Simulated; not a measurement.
# CaPb3, r2SCAN: a self-consistent calculation at fixed positions

Program: an electronic-structure code (development build), plane waves with its own PAW datasets. The cell is disordered. It was generated, and needn't be a real material.

## Input

Lengths are in Å, energies in eV and positions fractional. Keys for the starting density, mixing and convergence are left out.

```yaml
crystal:
  lattice:
    - [5.014897, 0.377002, 0.899283]
    - [-0.24403, 4.57792, 0.385997]
    - [0.09673, 0.286448, 5.389771]
  atoms:
    - { symbol: Ca, position: [0.574309, 0.580631, 0.755702] }
    - { symbol: Pb, position: [0.619553, 0.177367, 0.293969] }
    - { symbol: Pb, position: [0.06242, 0.052055, 0.62607] }
    - { symbol: Pb, position: [0.023412, 0.682464, 0.162103] }
kpoints:
  mp_grid: { grid: [4, 4, 4], shift: [0.5, 0.5, 0.5] }
magnetization:
  spin_polarized: false
scf:
  occupations: { method: fermi_dirac }
  lower_state_search: "off"
hamiltonian:
  pseudopotentials: { kind: paw }
  xc: r2scan
basis:
  ecutwfc: 500
```

## Result

- Free energy: -37585.1602 eV per cell, -9396.2900 eV per atom (its zero depends on the PAW datasets)
- Energy extrapolated to zero smearing: -37585.1360 eV per cell
- Valence electrons: 52
- k-points at the start of the run: 32
- Spin: not polarised

Electrons near each atom are the smooth valence density's integral over a sphere (radii in Å: Ca 1.40, Pb 1.40). The spheres may overlap, only waves up to 11 Å⁻¹ are summed, and the values aren't ionic charges.

| Atom | Electrons |
|---|---|
| Ca 1 | 8.38 |
| Pb 2 | 12.12 |
| Pb 3 | 12.09 |
| Pb 4 | 12.08 |

Long-wave Fourier components of the smooth valence density, as its integral over the cell times exp(-iG·r), in electrons:

| h k l | d, Å | Re | Im |
|---|---|---|---|
| 0 0 1 | 5.247 | -4.75 | -4.47 |
| 1 0 0 | 5.008 | 6.06 | 5.13 |
| 0 1 0 | 4.558 | 3.74 | 0.34 |
| 1 0 1 | 4.035 | 5.09 | -0.86 |
| 0 1 1 | 3.689 | -11.1 | 8.49 |
| 1 1 0 | 3.387 | 9.91 | 5.64 |
| 1 -1 0 | 3.355 | 1.96 | -10.3 |
| 1 0 -1 | 3.315 | -3.56 | 1.09 |
| 0 1 -1 | 3.237 | -6.60 | 8.02 |
| 1 1 1 | 3.199 | 16.6 | 12.6 |
| 1 -1 1 | 2.870 | -12.4 | 18.0 |
| 1 -1 -1 | 2.784 | 2.33 | -21.5 |
| 0 0 2 | 2.623 | -13.3 | -8.53 |
| 1 1 -1 | 2.588 | -22.5 | -1.52 |

This state isn't known to be the ground state.
